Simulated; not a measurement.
# Zn2Ni2, r2SCANh: a self-consistent calculation at fixed positions

Program: an electronic-structure code (development build), plane waves with its own PAW datasets. The cell matches entry 1538139 of the Crystallography Open Database, at 1.003 times its volume per atom.

## Input

Lengths are in Å, energies in eV and positions fractional. Keys for the starting density, mixing and convergence are left out.

```yaml
crystal:
  lattice:
    - [3.899442, 0.0, 0.0]
    - [0.0, 3.899442, 0.0]
    - [0.0, 0.0, 3.217665]
  atoms:
    - { symbol: Zn, position: [0.0, 0.5, 0.5] }
    - { symbol: Zn, position: [0.5, 0.0, 0.5] }
    - { symbol: Ni, position: [0.5, 0.5, 0.0], spin: 2.0 }
    - { symbol: Ni, position: [0.0, 0.0, 0.0], spin: -2.0 }
kpoints:
  mp_grid: { grid: [5, 5, 6], shift: [0, 0, 0] }
magnetization:
  spin_polarized: true
scf:
  occupations: { method: gaussian, width: 0.0939 }
hamiltonian:
  pseudopotentials: { kind: paw }
  xc: r2scanh
basis:
  ecutwfc: 500
```

## Result

- Free energy: -18339.0943 eV per cell, -4584.7736 eV per atom (its zero depends on the PAW datasets)
- Energy extrapolated to zero smearing: -18339.0935 eV per cell
- Valence electrons: 60
- k-points at the start of the run: 24
- Spin: collinear, with every site's spin moment under 0.01 μB

Electrons near each atom are the smooth valence density's integral over a sphere (radii in Å: Zn 1.40, Ni 1.38). The spheres may overlap, only waves up to 11 Å⁻¹ are summed, and the values aren't ionic charges.

| Atom | Electrons |
|---|---|
| Zn 1 | 11.57 |
| Zn 2 | 11.57 |
| Ni 3 | 17.75 |
| Ni 4 | 17.75 |

Long-wave Fourier components of the smooth valence density, as its integral over the cell times exp(-iG·r), in electrons:

| h k l | d, Å | Re | Im |
|---|---|---|---|
| 0 0 1 | 3.218 | 10.7 | 0.00 |
| 1 1 0 | 2.757 | 10.1 | 0.00 |
| 1 -1 0 | 2.757 | 10.1 | 0.00 |
| 1 1 1 | 2.094 | 35.0 | 0.00 |
| 1 1 -1 | 2.094 | 35.0 | 0.00 |
| 1 -1 1 | 2.094 | 35.0 | 0.00 |
| 1 -1 -1 | 2.094 | 35.0 | 0.00 |
| 0 2 0 | 1.950 | 33.1 | 0.00 |
| 2 0 0 | 1.950 | 33.1 | 0.00 |
| 0 2 1 | 1.667 | 6.90 | 0.00 |
| 0 2 -1 | 1.667 | 6.90 | 0.00 |
| 2 0 1 | 1.667 | 6.90 | 0.00 |
| 2 0 -1 | 1.667 | 6.90 | 0.00 |
| 0 0 2 | 1.609 | 27.6 | 0.00 |

This state isn't known to be the ground state.
